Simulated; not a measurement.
# Sr4H4Br4, a composed functional: a self-consistent calculation at fixed positions

Program: an electronic-structure code (development build), plane waves with its own PAW datasets. The cell is a slab in vacuum. It was generated, and needn't be a real material.

## Input

Lengths are in Å, energies in eV and positions fractional. Keys for the starting density, mixing and convergence are left out.

```yaml
crystal:
  lattice:
    - [7.435178, 0.0, 0.0]
    - [0.220939, 4.353658, 0.0]
    - [0.0, 0.0, 23.717611]
  atoms:
    - { symbol: Sr, position: [0.152222, 0.512075, 0.36042435] }
    - { symbol: Sr, position: [0.188752, 0.459242, 0.54741157] }
    - { symbol: Sr, position: [0.889495, 0.965224, 0.45020314] }
    - { symbol: Sr, position: [0.860401, 0.014278, 0.63416198] }
    - { symbol: H, position: [0.008528, 0.995216, 0.35838348] }
    - { symbol: H, position: [0.016772, 0.999298, 0.53750511] }
    - { symbol: H, position: [0.007168, 0.445741, 0.45988962] }
    - { symbol: H, position: [0.998707, 0.482143, 0.64161652] }
    - { symbol: Br, position: [0.697293, 0.469136, 0.36156601] }
    - { symbol: Br, position: [0.680801, 0.52325, 0.53893821] }
    - { symbol: Br, position: [0.345102, 0.977649, 0.45948417] }
    - { symbol: Br, position: [0.345418, 0.952454, 0.63082531] }
kpoints:
  mp_grid: { grid: [3, 4, 1], shift: [0.5, 0.5, 0.0] }
magnetization:
  spin_polarized: false
scf:
  occupations: { method: fermi_dirac }
  lower_state_search: "off"
hamiltonian:
  pseudopotentials: { kind: paw }
  xc: { exchange: rpbe, correlation: pbe }
efield:
  axis: 3
  dipole_correction: true
basis:
  ecutwfc: 420
```

## Result

- Free energy: -25439.4217 eV per cell, -2119.9518 eV per atom (its zero depends on the PAW datasets)
- Energy extrapolated to zero smearing: -25439.4217 eV per cell
- Valence electrons: 72
- k-points at the start of the run: 6
- Spin: not polarised

Electrons near each atom are the smooth valence density's integral over a sphere (radii in Å: Sr 1.40, H 0.66, Br 1.40). The spheres may overlap, only waves up to 11 Å⁻¹ are summed, and the values aren't ionic charges.

| Atom | Electrons |
|---|---|
| Sr 1 | 7.95 |
| Sr 2 | 7.99 |
| Sr 3 | 8.04 |
| Sr 4 | 7.95 |
| H 5 | 0.66 |
| H 6 | 0.67 |
| H 7 | 0.68 |
| H 8 | 0.65 |
| Br 9 | 6.07 |
| Br 10 | 6.09 |
| Br 11 | 6.10 |
| Br 12 | 6.09 |

Long-wave Fourier components of the smooth valence density, as the integral over the cell of the density times exp(-iG·r), in electrons:

| h k l | d, Å | Re | Im |
|---|---|---|---|
| 0 0 1 | 23.718 | -57.4 | -0.66 |
| 0 0 2 | 11.859 | 24.1 | 0.21 |
| 0 0 3 | 7.906 | 5.44 | 1.06 |
| 1 0 0 | 7.426 | 12.3 | -1.70 |
| 1 0 1 | 7.086 | -9.54 | 0.20 |
| 1 0 -1 | 7.086 | -9.45 | 3.32 |
| 1 0 2 | 6.294 | 2.63 | 0.61 |
| 1 0 -2 | 6.294 | 3.45 | -4.15 |
| 0 0 4 | 5.929 | -15.2 | -1.75 |
| 1 0 3 | 5.412 | 4.36 | -0.78 |
| 1 0 -3 | 5.412 | 1.03 | 3.78 |
| 0 0 5 | 4.744 | 6.37 | 0.92 |
| 1 0 4 | 4.633 | -7.74 | 0.78 |
| 1 0 -4 | 4.633 | -1.00 | -2.61 |

This state isn't known to be the ground state.
